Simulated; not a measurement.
# Sn2Na6Zn, a composed functional: a self-consistent calculation at fixed positions

Program: an electronic-structure code (development build), plane waves with its own PAW datasets. The cell is a crystal's, with a point defect. It was generated, and needn't be a real material.

## Input

Lengths are in Å, energies in eV and positions fractional. Keys for the starting density, mixing and convergence are left out.

```yaml
crystal:
  lattice:
    - [-0.041865, 5.506698, 0.114097]
    - [5.262539, -2.791888, -0.058297]
    - [1.362814, -0.202283, -9.552582]
  atoms:
    - { symbol: Sn, position: [0.14165, 0.292901, 0.758536] }
    - { symbol: Na, position: [0.854461, 0.709542, 0.248236] }
    - { symbol: Zn, position: [0.991571, 0.000971, 0.001022] }
    - { symbol: Na, position: [0.467216, 0.934605, 0.727979] }
    - { symbol: Na, position: [0.538772, 0.07342, 0.277944] }
    - { symbol: Na, position: [0.291767, 0.588841, 0.063415] }
    - { symbol: Na, position: [0.709905, 0.411963, 0.92922] }
    - { symbol: Na, position: [0.170515, 0.345338, 0.399376] }
    - { symbol: Sn, position: [0.814596, 0.666158, 0.593767] }
kpoints:
  mp_grid: { grid: [4, 4, 2], shift: [0.5, 0.5, 0.0] }
magnetization:
  spin_polarized: false
scf:
  occupations: { method: fermi_dirac }
  lower_state_search: "off"
hamiltonian:
  pseudopotentials: { kind: paw }
  xc: { exchange: { slater: 0.58, pbe: 0.42 }, correlation: pbe }
basis:
  ecutwfc: 420
```

## Result

- Free energy: -23880.5520 eV per cell, -2653.3947 eV per atom (its zero depends on the PAW datasets)
- Energy extrapolated to zero smearing: -23880.4853 eV per cell
- Valence electrons: 94
- k-points at the start of the run: 16
- Spin: not polarised

Electrons near each atom are the smooth valence density's integral over a sphere (radii in Å: Sn 1.40, Na 1.40, Zn 1.40). The spheres may overlap, only waves up to 11 Å⁻¹ are summed, and the values aren't ionic charges.

| Atom | Electrons |
|---|---|
| Sn 1 | 12.16 |
| Na 2 | 8.35 |
| Zn 3 | 11.06 |
| Na 4 | 8.23 |
| Na 5 | 8.22 |
| Na 6 | 8.26 |
| Na 7 | 8.26 |
| Na 8 | 8.22 |
| Sn 9 | 12.03 |

Long-wave Fourier components of the smooth valence density, as its integral over the cell times exp(-iG·r), in electrons:

| h k l | d, Å | Re | Im |
|---|---|---|---|
| 0 0 1 | 9.546 | 7.45 | 7.13 |
| 0 1 0 | 5.189 | -3.79 | -0.38 |
| 1 -1 0 | 4.880 | 12.0 | 1.42 |
| 0 1 1 | 4.855 | 10.1 | -4.74 |
| 1 0 0 | 4.843 | 11.1 | 1.77 |
| 0 0 2 | 4.773 | -6.25 | -0.97 |
| 1 -1 -1 | 4.538 | 3.75 | 0.09 |
| 1 0 1 | 4.372 | 5.04 | -0.81 |
| 0 1 -1 | 4.311 | -1.87 | -1.27 |
| 1 0 -1 | 4.268 | 0.58 | -4.61 |
| 1 -1 1 | 4.175 | -2.36 | 5.23 |
| 0 1 2 | 3.789 | 12.3 | 4.37 |
| 1 -1 -2 | 3.602 | 15.7 | 0.45 |
| 1 0 2 | 3.452 | 15.3 | 2.36 |

This state isn't known to be the ground state.
